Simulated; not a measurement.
# GdIn2Si2, r2SCAN: a self-consistent calculation at fixed positions

Program: an electronic-structure code (development build), plane waves with its own PAW datasets. The cell is a known structure type with other elements put in, at an estimated volume. It was generated, and needn't be a real material.

## Input

Lengths are in Å, energies in eV and positions fractional. Keys for the starting density, mixing and convergence are left out.

```yaml
crystal:
  lattice:
    - [2.246094, 3.890348, 0.0]
    - [-2.246094, 3.890348, 0.0]
    - [0.0, 0.0, 7.123877]
  atoms:
    - { symbol: Gd, position: [0.0, 0.0, 0.0] }
    - { symbol: In, position: [0.3333, 0.3334, 0.6432] }
    - { symbol: In, position: [0.6667, 0.6666, 0.3568] }
    - { symbol: Si, position: [0.3333, 0.3334, 0.2617] }
    - { symbol: Si, position: [0.6667, 0.6666, 0.7383] }
kpoints:
  mp_grid: { grid: [5, 5, 3], shift: [0.0, 0.0, 0.5] }
magnetization:
  spin_polarized: false
scf:
  occupations: { method: fermi_dirac }
  lower_state_search: standard
hamiltonian:
  pseudopotentials: { kind: paw }
  xc: r2scan
basis:
  ecutwfc: 500
```

## Result

- Free energy: -21841.4660 eV per cell, -4368.2932 eV per atom (its zero depends on the PAW datasets)
- Energy extrapolated to zero smearing: -21841.4031 eV per cell
- Valence electrons: 52
- k-points at the start of the run: 24
- Spin: not polarised

Electrons near each atom are the smooth valence density's integral over a sphere (radii in Å: Gd 1.40, In 1.40, Si 1.40). The spheres may overlap, only waves up to 11 Å⁻¹ are summed, and the values aren't ionic charges.

| Atom | Electrons |
|---|---|
| Gd 1 | 15.76 |
| In 2 | 11.54 |
| In 3 | 11.54 |
| Si 4 | 3.32 |
| Si 5 | 3.32 |

Long-wave Fourier components of the smooth valence density, as its integral over the cell times exp(-iG·r), in electrons:

| h k l | d, Å | Re | Im |
|---|---|---|---|
| 0 0 1 | 7.124 | 1.10 | 0.00 |
| 0 1 0 | 3.890 | 1.51 | 0.00 |
| 1 0 0 | 3.890 | 1.52 | 0.00 |
| 1 1 0 | 3.890 | 1.52 | 0.00 |
| 0 0 2 | 3.562 | 4.77 | 0.00 |
| 0 1 1 | 3.414 | 25.7 | 0.00 |
| 0 1 -1 | 3.414 | 8.20 | 0.00 |
| 1 0 1 | 3.414 | 25.7 | 0.00 |
| 1 0 -1 | 3.414 | 8.18 | 0.00 |
| 1 1 1 | 3.414 | 8.18 | 0.00 |
| 1 1 -1 | 3.414 | 25.7 | 0.00 |
| 0 1 2 | 2.627 | 0.46 | 0.00 |
| 0 1 -2 | 2.627 | 22.6 | 0.00 |
| 1 0 2 | 2.627 | 0.45 | 0.00 |

This state isn't known to be the ground state.
